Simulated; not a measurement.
# IrLa2Sn8, r2SCAN: a self-consistent calculation at fixed positions

Program: an electronic-structure code (development build), plane waves with its own PAW datasets. The cell is a known structure type with other elements put in, at an estimated volume. It was generated, and needn't be a real material.

## Input

Lengths are in Å, energies in eV and positions fractional. Keys for the starting density, mixing and convergence are left out.

```yaml
crystal:
  lattice:
    - [4.79162, 0.0, 0.0]
    - [0.0, 4.79162, 0.0]
    - [0.0, 0.0, 12.536002]
  atoms:
    - { symbol: Ir, position: [0.0, 0.0, 0.5] }
    - { symbol: La, position: [0.0, 0.0, 0.80526] }
    - { symbol: La, position: [0.0, 0.0, 0.19474] }
    - { symbol: Sn, position: [0.5, 0.0, 0.0] }
    - { symbol: Sn, position: [0.0, 0.5, 0.0] }
    - { symbol: Sn, position: [0.0, 0.5, 0.61836] }
    - { symbol: Sn, position: [0.5, 0.0, 0.61836] }
    - { symbol: Sn, position: [0.0, 0.5, 0.38164] }
    - { symbol: Sn, position: [0.5, 0.0, 0.38164] }
    - { symbol: Sn, position: [0.5, 0.5, 0.80366] }
    - { symbol: Sn, position: [0.5, 0.5, 0.19634] }
kpoints:
  mp_grid: { grid: [4, 4, 2], shift: [0.5, 0.5, 0.0] }
magnetization:
  spin_polarized: false
scf:
  occupations: { method: cold, width: 0.0273 }
  lower_state_search: "off"
hamiltonian:
  pseudopotentials: { kind: paw }
  xc: r2scan
basis:
  ecutwfc: 500
```

## Result

- Free energy: -72792.0000 eV per cell, -6617.4545 eV per atom (its zero depends on the PAW datasets)
- Energy extrapolated to zero smearing: -72791.9994 eV per cell
- Valence electrons: 151
- k-points at the start of the run: 6
- Spin: not polarised

Electrons near each atom are the smooth valence density's integral over a sphere (radii in Å: Ir 1.40, La 1.40, Sn 1.40). The spheres may overlap, only waves up to 11 Å⁻¹ are summed, and the values aren't ionic charges.

| Atom | Electrons |
|---|---|
| Ir 1 | 15.99 |
| La 2 | 8.22 |
| La 3 | 8.22 |
| Sn 4 | 12.20 |
| Sn 5 | 12.20 |
| Sn 6 | 12.26 |
| Sn 7 | 12.26 |
| Sn 8 | 12.26 |
| Sn 9 | 12.26 |
| Sn 10 | 12.22 |
| Sn 11 | 12.22 |

Long-wave Fourier components of the smooth valence density, as its integral over the cell times exp(-iG·r), in electrons:

| h k l | d, Å | Re | Im |
|---|---|---|---|
| 0 0 1 | 12.536 | -13.2 | 0.00 |
| 0 0 2 | 6.268 | 11.3 | 0.00 |
| 0 1 0 | 4.792 | 5.75 | 0.00 |
| 1 0 0 | 4.792 | 5.75 | 0.00 |
| 0 1 1 | 4.476 | -15.9 | 0.00 |
| 0 1 -1 | 4.476 | -15.9 | 0.00 |
| 1 0 1 | 4.476 | -15.9 | 0.00 |
| 1 0 -1 | 4.476 | -15.9 | 0.00 |
| 0 0 3 | 4.179 | 4.84 | 0.00 |
| 0 1 2 | 3.807 | 18.9 | 0.00 |
| 0 1 -2 | 3.807 | 18.9 | 0.00 |
| 1 0 2 | 3.807 | 18.9 | 0.00 |
| 1 0 -2 | 3.807 | 18.9 | 0.00 |
| 1 1 0 | 3.388 | -15.3 | 0.00 |

This state isn't known to be the ground state.
